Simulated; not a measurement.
# Au2U, PBE: a self-consistent calculation at fixed positions

Program: an electronic-structure code (development build), plane waves with its own PAW datasets. The cell matches entry 1510475 of the Crystallography Open Database, at 1.040 times its volume per atom.

## Input

Lengths are in Å, energies in eV and positions fractional. Keys for the starting density, mixing and convergence are left out.

```yaml
crystal:
  lattice:
    - [4.818026, 0.0, 0.0]
    - [-2.409013, 4.172536, 0.0]
    - [0.0, 0.0, 3.15056]
  atoms:
    - { symbol: Au, position: [0.3333, 0.6667, 0.5] }
    - { symbol: Au, position: [0.6666, 0.3333, 0.5] }
    - { symbol: U, position: [0.0, 0.0, 0.0] }
kpoints:
  mp_grid: { grid: [4, 4, 6], shift: [0.0, 0.0, 0.5] }
magnetization:
  spin_polarized: false
scf:
  occupations: { method: fermi_dirac }
  lower_state_search: "off"
hamiltonian:
  pseudopotentials: { kind: paw }
  xc: pbe
basis:
  ecutwfc: 420
```

## Result

- Free energy: -40389.8202 eV per cell, -13463.2734 eV per atom (its zero depends on the PAW datasets)
- Energy extrapolated to zero smearing: -40389.6596 eV per cell
- Valence electrons: 52
- k-points at the start of the run: 21
- Spin: not polarised

Electrons near each atom are the smooth valence density's integral over a sphere (radii in Å: Au 1.40, U 1.40). The spheres may overlap, only waves up to 11 Å⁻¹ are summed, and the values aren't ionic charges.

| Atom | Electrons |
|---|---|
| Au 1 | 17.93 |
| Au 2 | 17.93 |
| U 3 | 10.88 |

Long-wave Fourier components of the smooth valence density, as the integral over the cell of the density times exp(-iG·r), in electrons:

| h k l | d, Å | Re | Im |
|---|---|---|---|
| 0 1 0 | 4.173 | -6.27 | 0.00 |
| 1 0 0 | 4.173 | -6.28 | 0.00 |
| 1 -1 0 | 4.173 | -6.28 | 0.00 |
| 0 0 1 | 3.151 | -18.7 | 0.00 |
| 0 1 1 | 2.514 | 13.5 | 0.00 |
| 0 1 -1 | 2.514 | 13.5 | 0.00 |
| 1 0 1 | 2.514 | 13.5 | 0.00 |
| 1 0 -1 | 2.514 | 13.5 | 0.00 |
| 1 -1 1 | 2.514 | 13.5 | 0.00 |
| 1 -1 -1 | 2.514 | 13.5 | 0.00 |
| 1 1 0 | 2.409 | 22.0 | 0.01 |
| 1 -2 0 | 2.409 | 22.0 | 0.01 |
| 2 -1 0 | 2.409 | 22.0 | 0.01 |
| 0 2 0 | 2.086 | -5.15 | 0.00 |

This state isn't known to be the ground state.
